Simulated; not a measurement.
# Cu13H5, PBE: a self-consistent calculation at fixed positions

Program: an electronic-structure code (development build), plane waves with its own PAW datasets. The system is an isolated atom, molecule or cluster in a periodic box.

## Input

Lengths are in Å, energies in eV and positions fractional. Keys for the starting density, mixing and convergence are left out.

```yaml
crystal:
  lattice:
    - [15.717881, 0.0, 0.0]
    - [0.0, 15.428136, 0.0]
    - [0.0, 0.0, 15.963413]
  atoms:
    - { symbol: Cu, position: [0.387873932, 0.353627886, 0.480728666] }
    - { symbol: Cu, position: [0.338877931, 0.499494195, 0.566133214] }
    - { symbol: Cu, position: [0.547568513, 0.345242149, 0.395439071] }
    - { symbol: H, position: [0.416690342, 0.562645452, 0.337657864] }
    - { symbol: Cu, position: [0.414491624, 0.45161222, 0.33366567] }
    - { symbol: Cu, position: [0.495791013, 0.495081046, 0.481428666] }
    - { symbol: H, position: [0.465826229, 0.411143658, 0.426597572] }
    - { symbol: H, position: [0.547339712, 0.452750831, 0.575488523] }
    - { symbol: Cu, position: [0.537354855, 0.346773691, 0.575299742] }
    - { symbol: Cu, position: [0.360865746, 0.605733068, 0.421752016] }
    - { symbol: Cu, position: [0.450438768, 0.654757851, 0.576623969] }
    - { symbol: H, position: [0.411524341, 0.56701149, 0.519578302] }
    - { symbol: Cu, position: [0.49017093, 0.503470324, 0.66633433] }
    - { symbol: Cu, position: [0.658135147, 0.49562946, 0.397977254] }
    - { symbol: Cu, position: [0.524897123, 0.603310888, 0.335056519] }
    - { symbol: Cu, position: [0.608908485, 0.644037141, 0.490142333] }
    - { symbol: H, position: [0.576970473, 0.563679675, 0.426973655] }
    - { symbol: Cu, position: [0.661122069, 0.500239123, 0.574360792] }
kpoints:
  mp_grid: { grid: [1, 1, 1], shift: [0.0, 0.0, 0.0] }
magnetization:
  spin_polarized: false
scf:
  occupations: { method: fermi_dirac }
  lower_state_search: "off"
hamiltonian:
  pseudopotentials: { kind: paw }
  xc: pbe
basis:
  ecutwfc: 420
```

## Result

- Free energy: -86184.3490 eV per cell, -4788.0194 eV per atom (its zero depends on the PAW datasets)
- Energy extrapolated to zero smearing: -86184.1407 eV per cell
- Valence electrons: 252
- k-points at the start of the run: 1
- Spin: not polarised

Electrons near each atom are the smooth valence density's integral over a sphere (radii in Å: Cu 1.40, H 0.66). The spheres may overlap, only waves up to 11 Å⁻¹ are summed, and the values aren't ionic charges.

| Atom | Electrons |
|---|---|
| Cu 1 | 18.14 |
| Cu 2 | 18.13 |
| Cu 3 | 18.11 |
| H 4 | 0.67 |
| Cu 5 | 18.21 |
| Cu 6 | 18.50 |
| H 7 | 0.71 |
| H 8 | 0.66 |
| Cu 9 | 18.15 |
| Cu 10 | 18.15 |
| Cu 11 | 18.09 |
| H 12 | 0.68 |
| Cu 13 | 18.03 |
| Cu 14 | 18.10 |
| Cu 15 | 18.15 |
| Cu 16 | 18.15 |
| H 17 | 0.69 |
| Cu 18 | 18.05 |

Long-wave Fourier components of the smooth valence density, as its integral over the cell times exp(-iG·r), in electrons:

| h k l | d, Å | Re | Im |
|---|---|---|---|
| 0 0 1 | 15.963 | -202 | -21.1 |
| 1 0 0 | 15.718 | -202 | -3.60 |
| 0 1 0 | 15.428 | -201 | 1.35 |
| 1 0 1 | 11.200 | 159 | 19.1 |
| 1 0 -1 | 11.200 | 159 | -14.8 |
| 0 1 1 | 11.094 | 158 | 15.8 |
| 0 1 -1 | 11.094 | 159 | -16.2 |
| 1 1 0 | 11.010 | 156 | 3.52 |
| 1 -1 0 | 11.010 | 159 | 0.76 |
| 1 1 1 | 9.064 | -119 | -13.9 |
| 1 1 -1 | 9.064 | -121 | 7.69 |
| 1 -1 1 | 9.064 | -125 | -13.4 |
| 1 -1 -1 | 9.064 | -123 | 17.1 |
| 0 0 2 | 7.982 | 92.8 | 20.5 |

This state isn't known to be the ground state.
